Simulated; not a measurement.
# Na2Ge2Al2, r2SCAN: a self-consistent calculation at fixed positions

Program: an electronic-structure code (development build), plane waves with its own PAW datasets. The cell is a slab in vacuum. It was generated, and needn't be a real material.

## Input

Lengths are in Å, energies in eV and positions fractional. Keys for the starting density, mixing and convergence are left out.

```yaml
crystal:
  lattice:
    - [5.802884, 0.0, 0.0]
    - [-0.046025, 7.435854, 0.0]
    - [0.0, 0.0, 18.53090606]
  atoms:
    - { symbol: Na, position: [0.135481, 0.615662, 0.54130683] }
    - { symbol: Na, position: [0.618728, 0.383693, 0.53968222] }
    - { symbol: Ge, position: [0.133687, 0.216125, 0.54024907] }
    - { symbol: Ge, position: [0.63036, 0.786519, 0.53628983] }
    - { symbol: Al, position: [0.379037, 0.000977, 0.45869317] }
    - { symbol: Al, position: [0.882151, 0.004576, 0.45876968] }
kpoints:
  mp_grid: { grid: [3, 3, 1], shift: [0.5, 0.5, 0.0] }
magnetization:
  spin_polarized: false
scf:
  occupations: { method: gaussian, width: 0.0118 }
  lower_state_search: "off"
hamiltonian:
  pseudopotentials: { kind: paw }
  xc: r2scan
efield:
  axis: 3
  dipole_correction: true
  amplitude: -0.185
basis:
  ecutwfc: 500
```

## Result

- Free energy: -12660.6549 eV per cell, -2110.1091 eV per atom (its zero depends on the PAW datasets)
- Energy extrapolated to zero smearing: -12660.6549 eV per cell
- Valence electrons: 52
- k-points at the start of the run: 5
- Spin: not polarised

Electrons near each atom are the smooth valence density's integral over a sphere (radii in Å: Na 1.40, Ge 1.40, Al 1.40). The spheres may overlap, only waves up to 11 Å⁻¹ are summed, and the values aren't ionic charges.

| Atom | Electrons |
|---|---|
| Na 1 | 8.21 |
| Na 2 | 8.21 |
| Ge 3 | 12.73 |
| Ge 4 | 12.74 |
| Al 5 | 1.83 |
| Al 6 | 1.83 |

Long-wave Fourier components of the smooth valence density, as its integral over the cell times exp(-iG·r), in electrons:

| h k l | d, Å | Re | Im |
|---|---|---|---|
| 0 0 1 | 18.531 | -49.6 | 9.60 |
| 0 0 2 | 9.265 | 43.1 | -18.2 |
| 0 1 0 | 7.436 | -2.08 | -0.16 |
| 0 1 1 | 6.901 | 2.39 | -2.62 |
| 0 1 -1 | 6.901 | 1.88 | 2.80 |
| 0 0 3 | 6.177 | -33.8 | 25.2 |
| 1 0 0 | 5.803 | -0.77 | -0.79 |
| 0 1 2 | 5.799 | -2.68 | 5.06 |
| 0 1 -2 | 5.799 | -1.76 | -4.85 |
| 1 0 1 | 5.538 | 1.26 | 0.74 |
| 1 0 -1 | 5.538 | 0.35 | 0.64 |
| 1 0 2 | 4.918 | -1.72 | -0.48 |
| 1 0 -2 | 4.918 | -0.07 | -0.34 |
| 0 1 3 | 4.751 | 2.68 | -6.81 |

This state isn't known to be the ground state.
